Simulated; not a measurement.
# SnTiC3, a composed functional: a self-consistent calculation at fixed positions

Program: an electronic-structure code (development build), plane waves with its own PAW datasets. The cell is a known structure type with other elements put in, at an estimated volume. It was generated, and needn't be a real material.

## Input

Lengths are in Å, energies in eV and positions fractional. Keys for the starting density, mixing and convergence are left out.

```yaml
crystal:
  lattice:
    - [3.840334, 0.0, 0.0]
    - [0.0, 3.840334, 0.0]
    - [0.0, 0.0, 3.840334]
  atoms:
    - { symbol: Sn, position: [0.0, 0.0, 0.0] }
    - { symbol: Ti, position: [0.5, 0.5, 0.5] }
    - { symbol: C, position: [0.0, 0.5, 0.5] }
    - { symbol: C, position: [0.5, 0.0, 0.5] }
    - { symbol: C, position: [0.5, 0.5, 0.0] }
kpoints:
  mp_grid: { grid: [5, 5, 5], shift: [0.0, 0.0, 0.0] }
magnetization:
  spin_polarized: false
scf:
  occupations: { method: methfessel_paxton, width: 0.2498 }
  lower_state_search: "off"
hamiltonian:
  pseudopotentials: { kind: paw }
  xc: { exchange: pbe, correlation: pbe }
basis:
  ecutwfc: 420
```

## Result

- Free energy: -9266.8800 eV per cell, -1853.3760 eV per atom (its zero depends on the PAW datasets)
- Energy extrapolated to zero smearing: -9266.8805 eV per cell
- Valence electrons: 38
- k-points at the start of the run: 10
- Spin: not polarised

Electrons near each atom are the smooth valence density's integral over a sphere (radii in Å: Sn 1.40, Ti 1.40, C 1.06). The spheres may overlap, only waves up to 11 Å⁻¹ are summed, and the values aren't ionic charges.

| Atom | Electrons |
|---|---|
| Sn 1 | 12.08 |
| Ti 2 | 12.94 |
| C 3 | 3.68 |
| C 4 | 3.68 |
| C 5 | 3.68 |

Long-wave Fourier components of the smooth valence density, as its integral over the cell times exp(-iG·r), in electrons:

| h k l | d, Å | Re | Im |
|---|---|---|---|
| 0 0 1 | 3.840 | -1.95 | 0.00 |
| 0 1 0 | 3.840 | -1.95 | 0.00 |
| 1 0 0 | 3.840 | -1.95 | 0.00 |
| 0 1 1 | 2.716 | 12.2 | 0.00 |
| 0 1 -1 | 2.716 | 12.2 | 0.00 |
| 1 0 1 | 2.716 | 12.2 | 0.00 |
| 1 0 -1 | 2.716 | 12.2 | 0.00 |
| 1 1 0 | 2.716 | 12.2 | 0.00 |
| 1 -1 0 | 2.716 | 12.2 | 0.00 |
| 1 1 1 | 2.217 | 4.89 | 0.00 |
| 1 1 -1 | 2.217 | 4.89 | 0.00 |
| 1 -1 1 | 2.217 | 4.89 | 0.00 |
| 1 -1 -1 | 2.217 | 4.89 | 0.00 |
| 0 0 2 | 1.920 | 12.7 | 0.00 |

This state isn't known to be the ground state.
